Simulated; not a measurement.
# Zn2YB2, PBE: a self-consistent calculation at fixed positions

Program: an electronic-structure code (development build), plane waves with its own PAW datasets. The cell is disordered. It was generated, and needn't be a real material.

## Input

Lengths are in Å, energies in eV and positions fractional. Keys for the starting density, mixing and convergence are left out.

```yaml
crystal:
  lattice:
    - [4.308921, 1.03707, 0.33953]
    - [-0.746201, 3.881349, -0.454561]
    - [-0.610839, -0.288349, 4.030155]
  atoms:
    - { symbol: Zn, position: [0.31976, 0.166975, 0.982831] }
    - { symbol: Zn, position: [0.003306, 0.115324, 0.483302] }
    - { symbol: "Y", position: [0.512874, 0.72977, 0.435254] }
    - { symbol: B, position: [0.011826, 0.540828, 0.255005] }
    - { symbol: B, position: [0.805731, 0.444949, 0.857559] }
kpoints:
  mp_grid: { grid: [4, 5, 5], shift: [0.0, 0.0, 0.5] }
magnetization:
  spin_polarized: false
scf:
  occupations: { method: fermi_dirac }
  lower_state_search: "off"
hamiltonian:
  pseudopotentials: { kind: paw }
  xc: pbe
basis:
  ecutwfc: 420
```

## Result

- Free energy: -10795.8890 eV per cell, -2159.1778 eV per atom (its zero depends on the PAW datasets)
- Energy extrapolated to zero smearing: -10795.8525 eV per cell
- Valence electrons: 41
- k-points at the start of the run: 51
- Spin: not polarised

Electrons near each atom are the smooth valence density's integral over a sphere (radii in Å: Zn 1.40, Y 1.40, B 1.15). The spheres may overlap, only waves up to 11 Å⁻¹ are summed, and the values aren't ionic charges.

| Atom | Electrons |
|---|---|
| Zn 1 | 11.55 |
| Zn 2 | 11.85 |
| Y 3 | 9.22 |
| B 4 | 2.94 |
| B 5 | 2.67 |

Long-wave Fourier components of the smooth valence density, as its integral over the cell times exp(-iG·r), in electrons:

| h k l | d, Å | Re | Im |
|---|---|---|---|
| 1 0 0 | 4.427 | 1.09 | -6.83 |
| 0 0 1 | 4.025 | -5.26 | -3.19 |
| 0 1 0 | 3.930 | 7.36 | -7.89 |
| 1 0 -1 | 3.106 | -6.68 | -6.84 |
| 0 1 -1 | 3.051 | -5.30 | -7.40 |
| 1 1 0 | 2.975 | -3.27 | -12.5 |
| 1 -1 0 | 2.904 | 9.97 | 2.23 |
| 1 0 1 | 2.864 | -6.95 | -7.07 |
| 0 1 1 | 2.621 | 0.57 | -5.45 |
| 1 1 -1 | 2.613 | -12.5 | 8.46 |
| 1 -1 1 | 2.423 | 0.60 | -14.6 |
| 1 -1 -1 | 2.293 | -5.11 | -13.8 |
| 1 1 1 | 2.220 | -13.1 | 6.20 |
| 2 0 0 | 2.214 | 5.95 | 4.73 |

This state isn't known to be the ground state.
